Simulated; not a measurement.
# EuRbO2, a composed functional: a self-consistent calculation at fixed positions

Program: an electronic-structure code (development build), plane waves with its own PAW datasets. The cell is strained, with displaced atoms. It was generated, and needn't be a real material.

## Input

Lengths are in Å, energies in eV and positions fractional. Keys for the starting density, mixing and convergence are left out.

```yaml
crystal:
  lattice:
    - [3.483001, 0.084666, 0.038697]
    - [-1.668177, 3.117784, -0.026037]
    - [-1.646533, 0.996964, 6.399418]
  atoms:
    - { symbol: Eu, position: [0.467322, 0.515173, 0.488989], spin: 7.0 }
    - { symbol: Rb, position: [0.034096, 0.045196, 0.009378] }
    - { symbol: O, position: [0.162323, 0.743058, 0.623275] }
    - { symbol: O, position: [0.730446, 0.201972, 0.336913] }
kpoints:
  mp_grid: { grid: [6, 6, 3], shift: [0, 0, 0] }
magnetization:
  spin_polarized: true
scf:
  occupations: { method: fermi_dirac }
hamiltonian:
  pseudopotentials: { kind: paw }
  xc:
    exchange: pbe
    correlation: pbe
    exx: { coeff: 0.357, omega: 0.266 }
basis:
  ecutwfc: 420
```

## Result

- Free energy: -13178.3011 eV per cell, -3294.5753 eV per atom (its zero depends on the PAW datasets)
- Energy extrapolated to zero smearing: -13178.3011 eV per cell
- Valence electrons: 38
- k-points at the start of the run: 56
- Spin: collinear
- Total spin moment of the cell: about 6.0 μB

Electrons near each atom are the smooth valence density's integral over a sphere (radii in Å: Eu 1.40, Rb 1.40, O 0.95). The spheres may overlap, only waves up to 11 Å⁻¹ are summed, and the values aren't ionic charges. The spin moments are the program's own, from other spheres that don't overlap.

| Atom | Electrons | Spin moment, μB |
|---|---|---|
| Eu 1 | 15.05 | 5.75 |
| Rb 2 | 7.50 | 0.00 |
| O 3 | 5.80 | -0.04 |
| O 4 | 5.76 | -0.03 |

Long-wave Fourier components of the smooth valence density, as its integral over the cell times exp(-iG·r), in electrons:

| h k l | d, Å | Re | Im |
|---|---|---|---|
| 0 0 1 | 6.420 | -14.5 | -2.36 |
| 0 0 2 | 3.210 | 12.3 | 0.32 |
| 0 1 0 | 3.118 | -4.42 | -0.10 |
| 1 0 0 | 3.079 | -3.45 | -2.25 |
| 0 1 1 | 2.996 | 5.85 | -3.98 |
| 1 0 -1 | 2.945 | 5.28 | -1.10 |
| 1 -1 -1 | 2.943 | -2.15 | -1.52 |
| 1 -1 0 | 2.871 | 4.34 | 1.61 |
| 0 1 -1 | 2.647 | 17.8 | -1.88 |
| 1 0 1 | 2.634 | 16.3 | 3.79 |
| 1 -1 -2 | 2.515 | 15.5 | 1.48 |
| 0 1 2 | 2.436 | 1.62 | 1.48 |
| 1 0 -2 | 2.400 | 2.14 | -0.21 |
| 1 -1 1 | 2.386 | 1.95 | -0.86 |

This state isn't known to be the ground state.
